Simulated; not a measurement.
# Pt4Hg2Se6, PBE: a self-consistent calculation at fixed positions

Program: an electronic-structure code (development build), plane waves with its own PAW datasets. The cell is disordered. It was generated, and needn't be a real material.

## Input

Lengths are in Å, energies in eV and positions fractional. Keys for the starting density, mixing and convergence are left out.

```yaml
crystal:
  lattice:
    - [6.001821, 1.428964, -0.61051]
    - [0.445171, 6.928203, 0.994478]
    - [2.357656, -0.385625, 6.925545]
  atoms:
    - { symbol: Pt, position: [0.869171, 0.583436, 0.849314] }
    - { symbol: Pt, position: [0.603768, 0.411338, 0.566525] }
    - { symbol: Pt, position: [0.184062, 0.23478, 0.621252] }
    - { symbol: Pt, position: [0.446871, 0.527988, 0.13001] }
    - { symbol: Hg, position: [0.598843, 0.882705, 0.534265] }
    - { symbol: Hg, position: [0.822225, 0.904839, 0.117339] }
    - { symbol: Se, position: [0.958479, 0.266085, 0.155008] }
    - { symbol: Se, position: [0.272191, 0.874092, 0.882385] }
    - { symbol: Se, position: [0.332511, 0.949289, 0.237093] }
    - { symbol: Se, position: [0.485841, 0.178428, 0.916386] }
    - { symbol: Se, position: [0.060634, 0.864018, 0.578162] }
    - { symbol: Se, position: [0.992062, 0.569494, 0.370488] }
kpoints:
  mp_grid: { grid: [3, 3, 3], shift: [0.5, 0.0, 0.0] }
magnetization:
  spin_polarized: false
scf:
  occupations: { method: fermi_dirac }
  lower_state_search: "off"
hamiltonian:
  pseudopotentials: { kind: paw }
  xc: pbe
basis:
  ecutwfc: 420
```

## Result

- Free energy: -110525.0290 eV per cell, -9210.4191 eV per atom (its zero depends on the PAW datasets)
- Energy extrapolated to zero smearing: -110524.8544 eV per cell
- Valence electrons: 208
- k-points at the start of the run: 14
- Spin: not polarised

Electrons near each atom are the smooth valence density's integral over a sphere (radii in Å: Pt 1.40, Hg 1.40, Se 1.40). The spheres may overlap, only waves up to 11 Å⁻¹ are summed, and the values aren't ionic charges.

| Atom | Electrons |
|---|---|
| Pt 1 | 16.53 |
| Pt 2 | 16.49 |
| Pt 3 | 16.54 |
| Pt 4 | 16.51 |
| Hg 5 | 18.45 |
| Hg 6 | 18.48 |
| Se 7 | 14.60 |
| Se 8 | 14.69 |
| Se 9 | 14.73 |
| Se 10 | 14.65 |
| Se 11 | 14.71 |
| Se 12 | 14.68 |

Long-wave Fourier components of the smooth valence density, as the integral over the cell of the density times exp(-iG·r), in electrons:

| h k l | d, Å | Re | Im |
|---|---|---|---|
| 0 0 1 | 7.160 | -0.32 | -2.34 |
| 0 1 0 | 6.735 | 11.4 | 12.9 |
| 1 0 0 | 5.856 | 1.11 | -1.21 |
| 1 1 0 | 5.132 | -16.4 | -10.8 |
| 0 1 1 | 5.029 | 9.29 | -3.39 |
| 1 0 1 | 5.014 | -0.40 | -5.90 |
| 0 1 -1 | 4.791 | -0.91 | -4.08 |
| 1 1 1 | 4.633 | 10.5 | -4.92 |
| 1 0 -1 | 4.168 | -9.97 | 6.13 |
| 1 -1 0 | 3.939 | 0.76 | -25.9 |
| 1 1 -1 | 3.824 | 10.1 | 10.9 |
| 1 -1 1 | 3.602 | 26.3 | 5.23 |
| 0 0 2 | 3.580 | 15.3 | -31.1 |
| 0 2 0 | 3.367 | 13.4 | 34.3 |

This state isn't known to be the ground state.
